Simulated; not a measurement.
# Be4Te4Fe4Sc2, a composed functional: a self-consistent calculation at fixed positions

Program: an electronic-structure code (development build), plane waves with its own PAW datasets. The cell is a stack of two films. It was generated, and needn't be a real material.

## Input

Lengths are in Å, energies in eV and positions fractional. Keys for the starting density, mixing and convergence are left out.

```yaml
crystal:
  lattice:
    - [4.495593, -0.01246, -0.044274]
    - [2.258587, -3.680508, -0.141206]
    - [-0.153307, 0.476087, 14.741879]
  atoms:
    - { symbol: Be, position: [0.129481, 0.137788, 0.065483] }
    - { symbol: Be, position: [0.458911, 0.473724, 0.230878] }
    - { symbol: Be, position: [0.792436, 0.816756, 0.384301] }
    - { symbol: Be, position: [0.110781, 0.159901, 0.548878] }
    - { symbol: Te, position: [0.444172, 0.484539, 0.099945] }
    - { symbol: Te, position: [0.795749, 0.816816, 0.257901] }
    - { symbol: Te, position: [0.103354, 0.174513, 0.421832] }
    - { symbol: Te, position: [0.482938, 0.457608, 0.586673] }
    - { symbol: Fe, position: [0.342553, 0.920409, 0.718733] }
    - { symbol: Fe, position: [0.480663, 0.101132, 0.891204] }
    - { symbol: Fe, position: [0.820869, 0.905418, 0.719785] }
    - { symbol: Fe, position: [0.357844, 0.412082, 0.722485] }
    - { symbol: Sc, position: [0.830778, 0.399747, 0.838055] }
    - { symbol: Sc, position: [0.176447, 0.738195, 0.930573] }
kpoints:
  mp_grid: { grid: [5, 5, 2], shift: [0.0, 0.5, 0.0] }
magnetization:
  spin_polarized: false
scf:
  occupations: { method: gaussian, width: 0.104 }
  lower_state_search: "off"
hamiltonian:
  pseudopotentials: { kind: paw }
  xc: { exchange: r2scan, correlation: pbe }
basis:
  ecutwfc: 500
```

## Result

- Free energy: -50559.5622 eV per cell, -3611.3973 eV per atom (its zero depends on the PAW datasets)
- Energy extrapolated to zero smearing: -50559.5385 eV per cell
- Valence electrons: 158
- k-points at the start of the run: 26
- Spin: not polarised

Electrons near each atom are the smooth valence density's integral over a sphere (radii in Å: Be 1.31, Te 1.40, Fe 1.40, Sc 1.40). The spheres may overlap, only waves up to 11 Å⁻¹ are summed, and the values aren't ionic charges.

| Atom | Electrons |
|---|---|
| Be 1 | 1.64 |
| Be 2 | 2.39 |
| Be 3 | 2.56 |
| Be 4 | 2.56 |
| Te 5 | 14.48 |
| Te 6 | 14.56 |
| Te 7 | 14.53 |
| Te 8 | 14.53 |
| Fe 9 | 16.48 |
| Fe 10 | 15.85 |
| Fe 11 | 16.35 |
| Fe 12 | 17.04 |
| Sc 13 | 9.83 |
| Sc 14 | 9.85 |

Long-wave Fourier components of the smooth valence density, as its integral over the cell times exp(-iG·r), in electrons:

| h k l | d, Å | Re | Im |
|---|---|---|---|
| 0 0 1 | 14.717 | 2.28 | 42.7 |
| 0 0 2 | 7.358 | -31.2 | 0.78 |
| 0 0 3 | 4.905 | 6.79 | -13.4 |
| 1 1 0 | 3.841 | 4.78 | 19.7 |
| 1 0 0 | 3.825 | -24.3 | -12.6 |
| 1 1 -1 | 3.763 | 8.13 | 8.14 |
| 1 0 1 | 3.717 | 2.69 | -18.7 |
| 1 0 -1 | 3.687 | -23.9 | 19.5 |
| 0 0 4 | 3.679 | 2.30 | 23.7 |
| 1 1 1 | 3.671 | -8.32 | 15.3 |
| 0 1 0 | 3.668 | 3.06 | -2.52 |
| 0 1 -1 | 3.615 | -8.32 | 0.00 |
| 0 1 1 | 3.507 | 2.98 | 12.5 |
| 1 1 -2 | 3.478 | 0.22 | 9.65 |

This state isn't known to be the ground state.
